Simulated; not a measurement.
# CsSb3Zn4Cl, PBE: a self-consistent calculation at fixed positions

Program: an electronic-structure code (development build), plane waves with its own PAW datasets. The cell is a crystal's, with a point defect. It was generated, and needn't be a real material.

## Input

Lengths are in Å, energies in eV and positions fractional. Keys for the starting density, mixing and convergence are left out.

```yaml
crystal:
  lattice:
    - [4.355576, 0.022943, -0.119739]
    - [0.022943, 4.522468, -0.004918]
    - [-0.302846, -0.01244, 11.355689]
  atoms:
    - { symbol: Cs, position: [0.005528, 0.017205, 0.499403] }
    - { symbol: Sb, position: [0.476432, 0.4766, 0.273163] }
    - { symbol: Sb, position: [0.510095, 0.495782, 0.721153] }
    - { symbol: Sb, position: [0.978016, 0.017079, 0.011504] }
    - { symbol: Zn, position: [0.008411, 0.487202, 0.154521] }
    - { symbol: Zn, position: [0.500206, 0.022191, 0.151689] }
    - { symbol: Zn, position: [0.986725, 0.515084, 0.847454] }
    - { symbol: Zn, position: [0.500582, 0.99904, 0.855109] }
    - { symbol: Cl, position: [0.516532, 0.45887, 0.016831] }
kpoints:
  mp_grid: { grid: [4, 4, 2], shift: [0.5, 0.5, 0.0] }
magnetization:
  spin_polarized: false
scf:
  occupations: { method: fermi_dirac }
  lower_state_search: "off"
hamiltonian:
  pseudopotentials: { kind: paw }
  xc: pbe
basis:
  ecutwfc: 420
```

## Result

- Free energy: -39478.5551 eV per cell, -4386.5061 eV per atom (its zero depends on the PAW datasets)
- Energy extrapolated to zero smearing: -39478.4837 eV per cell
- Valence electrons: 109
- k-points at the start of the run: 16
- Spin: not polarised

Electrons near each atom are the smooth valence density's integral over a sphere (radii in Å: Cs 1.40, Sb 1.40, Zn 1.40, Cl 1.28). The spheres may overlap, only waves up to 11 Å⁻¹ are summed, and the values aren't ionic charges.

| Atom | Electrons |
|---|---|
| Cs 1 | 6.68 |
| Sb 2 | 13.31 |
| Sb 3 | 13.23 |
| Sb 4 | 13.28 |
| Zn 5 | 11.43 |
| Zn 6 | 11.40 |
| Zn 7 | 11.24 |
| Zn 8 | 11.20 |
| Cl 9 | 6.36 |

Long-wave Fourier components of the smooth valence density, as its integral over the cell times exp(-iG·r), in electrons:

| h k l | d, Å | Re | Im |
|---|---|---|---|
| 0 0 1 | 11.343 | 35.2 | -2.23 |
| 0 0 2 | 5.671 | -13.2 | -3.47 |
| 0 1 0 | 4.522 | -11.4 | -6.32 |
| 1 0 0 | 4.351 | -11.5 | 1.29 |
| 0 1 -1 | 4.203 | 9.80 | -1.80 |
| 0 1 1 | 4.198 | 1.57 | -2.73 |
| 1 0 -1 | 4.138 | 7.65 | 2.69 |
| 1 0 1 | 3.991 | 1.21 | 2.27 |
| 0 0 3 | 3.781 | -15.7 | -1.72 |
| 1 0 -2 | 3.546 | 27.8 | 2.38 |
| 0 1 -2 | 3.539 | 32.7 | -0.87 |
| 0 1 2 | 3.533 | 27.1 | -0.11 |
| 1 0 2 | 3.365 | 26.1 | 2.29 |
| 1 1 0 | 3.151 | -0.10 | 3.82 |

This state isn't known to be the ground state.
